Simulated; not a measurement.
# B2CTbNi2, PBE: a self-consistent calculation at fixed positions

Program: an electronic-structure code (development build), plane waves with its own PAW datasets. The cell is a crystal's, with a point defect. It was generated, and needn't be a real material.

## Input

Lengths are in Å, energies in eV and positions fractional. Keys for the starting density, mixing and convergence are left out.

```yaml
crystal:
  lattice:
    - [0.006877, 3.506204, -0.02509]
    - [3.447666, 0.006877, 0.027606]
    - [1.686619, 1.793488, -5.279508]
  atoms:
    - { symbol: B, position: [0.004666, 0.993478, 0.000366] }
    - { symbol: C, position: [0.14924, 0.135566, 0.71611] }
    - { symbol: B, position: [0.865166, 0.845259, 0.286482] }
    - { symbol: Tb, position: [0.507759, 0.502925, 0.004321] }
    - { symbol: Ni, position: [0.756757, 0.245496, 0.513955] }
    - { symbol: Ni, position: [0.249331, 0.751172, 0.490378] }
kpoints:
  mp_grid: { grid: [5, 6, 4], shift: [0.5, 0.5, 0.0] }
magnetization:
  spin_polarized: false
scf:
  occupations: { method: fermi_dirac }
  lower_state_search: "off"
hamiltonian:
  pseudopotentials: { kind: paw }
  xc: pbe
basis:
  ecutwfc: 420
```

## Result

- Free energy: -22181.9777 eV per cell, -3696.9963 eV per atom (its zero depends on the PAW datasets)
- Energy extrapolated to zero smearing: -22181.5880 eV per cell
- Valence electrons: 65
- k-points at the start of the run: 60
- Spin: not polarised

Electrons near each atom are the smooth valence density's integral over a sphere (radii in Å: B 1.15, C 1.06, Tb 1.40, Ni 1.38). The spheres may overlap, only waves up to 11 Å⁻¹ are summed, and the values aren't ionic charges.

| Atom | Electrons |
|---|---|
| B 1 | 3.74 |
| C 2 | 3.96 |
| B 3 | 3.34 |
| Tb 4 | 17.11 |
| Ni 5 | 18.21 |
| Ni 6 | 18.21 |

Long-wave Fourier components of the smooth valence density, as its integral over the cell times exp(-iG·r), in electrons:

| h k l | d, Å | Re | Im |
|---|---|---|---|
| 0 0 1 | 5.280 | -15.5 | 0.94 |
| 1 0 1 | 3.341 | -11.0 | 1.57 |
| 1 0 0 | 3.313 | -7.53 | -0.29 |
| 0 1 0 | 3.292 | -7.69 | -0.25 |
| 0 1 1 | 3.262 | -6.53 | 1.47 |
| 0 0 2 | 2.640 | 33.9 | -1.63 |
| 1 0 2 | 2.502 | -7.13 | 1.31 |
| 0 1 -1 | 2.482 | -13.6 | -0.60 |
| 1 0 -1 | 2.466 | -9.99 | -0.08 |
| 1 1 1 | 2.463 | -10.7 | -0.35 |
| 1 -1 0 | 2.453 | -10.8 | 0.06 |
| 0 1 2 | 2.444 | -14.2 | 1.04 |
| 1 -1 1 | 2.243 | 31.9 | -0.74 |
| 1 1 0 | 2.233 | 31.9 | -1.53 |

This state isn't known to be the ground state.
